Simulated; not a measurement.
# B2F, a composed functional: a self-consistent calculation at fixed positions

Program: an electronic-structure code (development build), plane waves with its own PAW datasets. The cell is a known structure type with other elements put in, at an estimated volume, with no exact symmetry. It was generated, and needn't be a real material.

## Input

Lengths are in Å, energies in eV and positions fractional. Keys for the starting density, mixing and convergence are left out.

```yaml
crystal:
  lattice:
    - [1.43201796, 2.49644095, -0.01383643]
    - [-1.41720962, 2.48789214, -0.00373457]
    - [-0.01268826, -0.01274063, 3.56371825]
  atoms:
    - { symbol: B, position: [0.318731, 0.333596, 0.492337] }
    - { symbol: B, position: [0.64811, 0.697036, 0.472819] }
    - { symbol: F, position: [0.05769, 0.986356, 0.002857] }
kpoints:
  mp_grid: { grid: [7, 7, 5], shift: [0.0, 0.0, 0.0] }
magnetization:
  spin_polarized: false
scf:
  occupations: { method: tetrahedron }
  lower_state_search: "off"
hamiltonian:
  pseudopotentials: { kind: paw }
  xc: { exchange: { b88: 0.63, rpw86: 0.37 }, correlation: vwn5 }
basis:
  ecutwfc: 420
```

## Result

- Free energy: -1139.9009 eV per cell, -379.9670 eV per atom (its zero depends on the PAW datasets)
- Valence electrons: 13
- k-points at the start of the run: 123
- Spin: not polarised

Electrons near each atom are the smooth valence density's integral over a sphere (radii in Å: B 1.15, F 0.96). The spheres may overlap, only waves up to 11 Å⁻¹ are summed, and the values aren't ionic charges.

| Atom | Electrons |
|---|---|
| B 1 | 3.16 |
| B 2 | 3.16 |
| F 3 | 6.64 |

Long-wave Fourier components of the smooth valence density, as its integral over the cell times exp(-iG·r), in electrons:

| h k l | d, Å | Re | Im |
|---|---|---|---|
| 0 0 1 | 3.564 | 2.40 | -0.46 |
| 1 1 0 | 2.492 | 3.63 | -1.34 |
| 1 0 0 | 2.480 | 3.65 | -1.80 |
| 0 1 0 | 2.467 | 4.16 | 0.47 |
| 1 1 -1 | 2.049 | 4.71 | -1.13 |
| 1 0 -1 | 2.045 | 4.42 | -1.39 |
| 1 1 1 | 2.035 | 4.59 | -1.12 |
| 0 1 1 | 2.031 | 4.50 | 0.28 |
| 1 0 1 | 2.026 | 4.37 | -1.39 |
| 0 1 -1 | 2.026 | 4.42 | 0.34 |
| 0 0 2 | 1.782 | 4.73 | 0.11 |
| 1 1 -2 | 1.454 | 2.14 | -0.53 |
| 1 0 -2 | 1.454 | 2.15 | -0.77 |
| 0 1 2 | 1.446 | 2.31 | 0.10 |

This state isn't known to be the ground state.
